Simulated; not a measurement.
# Al2N2, r2SCAN50: a self-consistent calculation at fixed positions

Program: an electronic-structure code (development build), plane waves with its own PAW datasets. The cell matches entry 9011657 of the Crystallography Open Database, at 0.979 times its volume per atom.

## Input

Lengths are in Å, energies in eV and positions fractional. Keys for the starting density, mixing and convergence are left out.

```yaml
crystal:
  lattice:
    - [3.08769, 0.0, 0.0]
    - [-1.543845, 2.674019, 0.0]
    - [0.0, 0.0, 4.944275]
  atoms:
    - { symbol: Al, position: [0.66667, 0.33333, 0.0] }
    - { symbol: Al, position: [0.33334, 0.66667, 0.5] }
    - { symbol: "N", position: [0.66667, 0.33333, 0.382] }
    - { symbol: "N", position: [0.33334, 0.66667, 0.882] }
kpoints:
  mp_grid: { grid: [4, 4, 2], shift: [0, 0, 0] }
magnetization:
  spin_polarized: false
scf:
  occupations: { method: fermi_dirac }
hamiltonian:
  pseudopotentials: { kind: paw }
  xc: r2scan50
basis:
  ecutwfc: 500
```

## Result

The hybrid ran on the mesh above. Its free energy and density were then corrected to a 7×7×4 mesh, by adding the change that an r2SCAN run showed between the two meshes.

- Free energy: -1855.5148 eV per cell, -463.8787 eV per atom (its zero depends on the PAW datasets)
- Valence electrons: 16
- k-points at the start of the run: 8
- Spin: not polarised

Electrons near each atom are the smooth valence density's integral over a sphere (radii in Å: Al 1.40, N 1.02). The spheres may overlap, only waves up to 11 Å⁻¹ are summed, and the values aren't ionic charges.

| Atom | Electrons |
|---|---|
| Al 1 | 3.55 |
| Al 2 | 3.55 |
| N 3 | 5.26 |
| N 4 | 5.26 |

Long-wave Fourier components of the smooth valence density, as its integral over the cell times exp(-iG·r), in electrons:

| h k l | d, Å | Re | Im |
|---|---|---|---|
| 0 1 0 | 2.674 | -3.58 | 0.00 |
| 1 0 0 | 2.674 | -3.58 | 0.00 |
| 1 -1 0 | 2.674 | -3.58 | 0.00 |
| 0 0 2 | 2.472 | 0.81 | 6.04 |
| 0 1 1 | 2.352 | -3.30 | 3.46 |
| 0 1 -1 | 2.352 | 3.30 | 3.46 |
| 1 0 1 | 2.352 | 3.30 | -3.46 |
| 1 0 -1 | 2.352 | -3.30 | -3.46 |
| 1 -1 1 | 2.352 | -3.30 | 3.46 |
| 1 -1 -1 | 2.352 | 3.30 | 3.46 |
| 0 1 2 | 1.815 | -0.08 | -1.68 |
| 0 1 -2 | 1.815 | -0.08 | 1.68 |
| 1 0 2 | 1.815 | -0.08 | -1.68 |
| 1 0 -2 | 1.815 | -0.08 | 1.68 |

This state isn't known to be the ground state.
